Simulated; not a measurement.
# S8Cu4La4, r2SCAN: a self-consistent calculation at fixed positions

Program: an electronic-structure code (development build), plane waves with its own PAW datasets. The cell is strained, with displaced atoms. It was generated, and needn't be a real material.

## Input

Lengths are in Å, energies in eV and positions fractional. Keys for the starting density, mixing and convergence are left out.

```yaml
crystal:
  lattice:
    - [4.199512, -0.030583, 5.147031]
    - [-0.05034, 7.365776, -0.002442]
    - [-4.663398, 0.030231, 5.159694]
  atoms:
    - { symbol: S, position: [0.586262, 0.201559, 0.996487] }
    - { symbol: S, position: [0.412964, 0.723406, 0.491571] }
    - { symbol: S, position: [0.399662, 0.743265, 0.999907] }
    - { symbol: S, position: [0.59197, 0.268381, 0.509661] }
    - { symbol: S, position: [0.095737, 0.372679, 0.212434] }
    - { symbol: S, position: [0.916594, 0.869985, 0.291984] }
    - { symbol: S, position: [0.898772, 0.615315, 0.786099] }
    - { symbol: S, position: [0.104427, 0.095009, 0.721267] }
    - { symbol: Cu, position: [0.892999, 0.138517, 0.077212] }
    - { symbol: Cu, position: [0.10208, 0.649415, 0.430346] }
    - { symbol: Cu, position: [0.087893, 0.858386, 0.931922] }
    - { symbol: Cu, position: [0.917635, 0.364532, 0.541925] }
    - { symbol: La, position: [0.264213, 0.04933, 0.327005] }
    - { symbol: La, position: [0.702511, 0.549447, 0.196308] }
    - { symbol: La, position: [0.698689, 0.958393, 0.695935] }
    - { symbol: La, position: [0.285483, 0.452213, 0.835624] }
kpoints:
  mp_grid: { grid: [3, 3, 3], shift: [0.0, 0.5, 0.0] }
magnetization:
  spin_polarized: false
scf:
  occupations: { method: fermi_dirac }
  lower_state_search: "off"
hamiltonian:
  pseudopotentials: { kind: paw }
  xc: r2scan
basis:
  ecutwfc: 500
```

## Result

- Free energy: -58855.9389 eV per cell, -3678.4962 eV per atom (its zero depends on the PAW datasets)
- Energy extrapolated to zero smearing: -58855.9388 eV per cell
- Valence electrons: 168
- k-points at the start of the run: 14
- Spin: not polarised

Electrons near each atom are the smooth valence density's integral over a sphere (radii in Å: S 1.32, Cu 1.40, La 1.40). The spheres may overlap, only waves up to 11 Å⁻¹ are summed, and the values aren't ionic charges.

| Atom | Electrons |
|---|---|
| S 1 | 5.46 |
| S 2 | 5.47 |
| S 3 | 5.48 |
| S 4 | 5.43 |
| S 5 | 5.50 |
| S 6 | 5.51 |
| S 7 | 5.41 |
| S 8 | 5.44 |
| Cu 9 | 18.58 |
| Cu 10 | 18.66 |
| Cu 11 | 18.64 |
| Cu 12 | 18.53 |
| La 13 | 8.21 |
| La 14 | 8.14 |
| La 15 | 8.15 |
| La 16 | 8.19 |

Long-wave Fourier components of the smooth valence density, as its integral over the cell times exp(-iG·r), in electrons:

| h k l | d, Å | Re | Im |
|---|---|---|---|
| 0 1 0 | 7.365 | 0.77 | 1.69 |
| 0 0 1 | 6.875 | -0.89 | -3.76 |
| 1 0 0 | 6.566 | 50.5 | -1.33 |
| 1 0 1 | 5.153 | -0.68 | -2.02 |
| 0 1 1 | 5.051 | 25.6 | 2.39 |
| 0 1 -1 | 5.000 | 29.6 | -1.97 |
| 1 -1 0 | 4.927 | -23.5 | 0.59 |
| 1 1 0 | 4.876 | 25.6 | 2.54 |
| 1 0 -1 | 4.426 | -3.24 | 4.90 |
| 1 -1 1 | 4.224 | 27.2 | 2.70 |
| 1 1 1 | 4.221 | 21.4 | 2.01 |
| 1 -1 -1 | 3.817 | 30.1 | 0.33 |
| 1 1 -1 | 3.771 | 34.6 | 7.66 |
| 0 2 0 | 3.683 | -7.04 | -2.59 |

This state isn't known to be the ground state.
